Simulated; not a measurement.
# ThRh3, PBE: a self-consistent calculation at fixed positions

Program: an electronic-structure code (development build), plane waves with its own PAW datasets. The cell is a known structure type with other elements put in, then strained and with its atoms displaced. It was generated, and needn't be a real material.

## Input

Lengths are in Å, energies in eV and positions fractional. Keys for the starting density, mixing and convergence are left out.

```yaml
crystal:
  lattice:
    - [4.176573, 0.008121, -0.039935]
    - [0.008121, 4.117011, -0.062223]
    - [-0.039935, -0.062223, 4.159886]
  atoms:
    - { symbol: Th, position: [0.004713, 0.002643, 0.985275] }
    - { symbol: Rh, position: [0.004415, 0.516815, 0.513093] }
    - { symbol: Rh, position: [0.493419, 0.991556, 0.495421] }
    - { symbol: Rh, position: [0.493802, 0.500188, 0.007556] }
kpoints:
  mp_grid: { grid: [4, 5, 4], shift: [0.0, 0.5, 0.5] }
magnetization:
  spin_polarized: false
scf:
  occupations: { method: fermi_dirac }
  lower_state_search: "off"
hamiltonian:
  pseudopotentials: { kind: paw }
  xc: pbe
basis:
  ecutwfc: 420
```

## Result

- Free energy: -32445.1019 eV per cell, -8111.2755 eV per atom (its zero depends on the PAW datasets)
- Energy extrapolated to zero smearing: -32445.0409 eV per cell
- Valence electrons: 63
- k-points at the start of the run: 40
- Spin: not polarised

Electrons near each atom are the smooth valence density's integral over a sphere (radii in Å: Th 1.40, Rh 1.40). The spheres may overlap, only waves up to 11 Å⁻¹ are summed, and the values aren't ionic charges.

| Atom | Electrons |
|---|---|
| Th 1 | 8.81 |
| Rh 2 | 16.29 |
| Rh 3 | 16.27 |
| Rh 4 | 16.27 |

Long-wave Fourier components of the smooth valence density, as its integral over the cell times exp(-iG·r), in electrons:

| h k l | d, Å | Re | Im |
|---|---|---|---|
| 1 0 0 | 4.176 | -6.74 | -1.64 |
| 0 0 1 | 4.158 | -6.77 | 0.69 |
| 0 1 0 | 4.116 | -6.73 | 2.00 |
| 1 0 -1 | 2.975 | -6.82 | -1.85 |
| 0 1 -1 | 2.970 | -6.86 | -1.41 |
| 1 1 0 | 2.936 | -6.70 | 0.64 |
| 1 -1 0 | 2.926 | -6.80 | -0.34 |
| 1 0 1 | 2.919 | -6.79 | 2.21 |
| 0 1 1 | 2.882 | -6.97 | -2.01 |
| 1 1 -1 | 2.439 | 28.3 | 0.56 |
| 1 -1 1 | 2.402 | 27.8 | 0.22 |
| 1 -1 -1 | 2.384 | 27.3 | 1.54 |
| 1 1 1 | 2.360 | 26.8 | -0.75 |
| 2 0 0 | 2.088 | 22.5 | 0.67 |

This state isn't known to be the ground state.
